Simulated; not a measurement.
# Ag4Rb2I2Pd, a composed functional: a self-consistent calculation at fixed positions

Program: an electronic-structure code (development build), plane waves with its own PAW datasets. The cell is a known structure type with other elements put in, then strained and with its atoms displaced. It was generated, and needn't be a real material.

## Input

Lengths are in Å, energies in eV and positions fractional. Keys for the starting density, mixing and convergence are left out.

```yaml
crystal:
  lattice:
    - [-3.928721, 3.954785, 4.366075]
    - [3.915315, -4.056879, 4.448737]
    - [4.011321, 4.139479, -4.461232]
  atoms:
    - { symbol: Ag, position: [0.22171, 0.194439, 0.413492] }
    - { symbol: Ag, position: [0.203848, 0.804694, 0.001993] }
    - { symbol: Ag, position: [0.811771, 0.79857, 0.601163] }
    - { symbol: Ag, position: [0.789918, 0.228442, 0.010662] }
    - { symbol: Rb, position: [0.197572, 0.733457, 0.491789] }
    - { symbol: Rb, position: [0.754471, 0.248184, 0.531244] }
    - { symbol: I, position: [0.324145, 0.364466, 0.968269] }
    - { symbol: I, position: [0.635883, 0.634162, 0.987603] }
    - { symbol: Pd, position: [0.961533, 0.998051, 0.975775] }
kpoints:
  mp_grid: { grid: [3, 3, 3], shift: [0.5, 0.0, 0.5] }
magnetization:
  spin_polarized: false
scf:
  occupations: { method: methfessel_paxton, width: 0.1858 }
  lower_state_search: "off"
hamiltonian:
  pseudopotentials: { kind: paw }
  xc:
    exchange: { pbe: { weight: 1.0, kappa: 0.772, mu: 0.1219 } }
    correlation: { pbe: { weight: 1.0, beta: 0.0444 } }
basis:
  ecutwfc: 420
```

## Result

- Free energy: -58282.5061 eV per cell, -6475.8340 eV per atom (its zero depends on the PAW datasets)
- Energy extrapolated to zero smearing: -58282.5090 eV per cell
- Valence electrons: 146
- k-points at the start of the run: 14
- Spin: not polarised

Electrons near each atom are the smooth valence density's integral over a sphere (radii in Å: Ag 1.40, Rb 1.40, I 1.40, Pd 1.40). The spheres may overlap, only waves up to 11 Å⁻¹ are summed, and the values aren't ionic charges.

| Atom | Electrons |
|---|---|
| Ag 1 | 18.00 |
| Ag 2 | 18.04 |
| Ag 3 | 18.32 |
| Ag 4 | 18.18 |
| Rb 5 | 7.46 |
| Rb 6 | 7.46 |
| I 7 | 15.14 |
| I 8 | 15.14 |
| Pd 9 | 17.83 |

Long-wave Fourier components of the smooth valence density, as its integral over the cell times exp(-iG·r), in electrons:

| h k l | d, Å | Re | Im |
|---|---|---|---|
| 0 1 -1 | 6.031 | 12.2 | 0.39 |
| 1 0 -1 | 5.901 | 16.0 | 1.37 |
| 1 0 0 | 5.892 | 20.5 | 1.35 |
| 0 1 0 | 5.885 | 15.1 | -0.55 |
| 0 0 1 | 5.721 | 36.1 | 7.33 |
| 1 -1 0 | 5.604 | 34.1 | -2.09 |
| 1 1 -1 | 4.407 | 60.2 | -4.30 |
| 1 -1 1 | 4.046 | -3.62 | 13.9 |
| 1 -1 -1 | 3.963 | -0.76 | 0.14 |
| 1 1 -2 | 3.522 | 23.7 | 2.87 |
| 0 2 -1 | 3.488 | 24.7 | 6.95 |
| 1 1 0 | 3.460 | 21.1 | 4.03 |
| 2 0 -1 | 3.440 | 17.0 | 0.40 |
| 0 1 -2 | 3.386 | -14.6 | -1.35 |

This state isn't known to be the ground state.
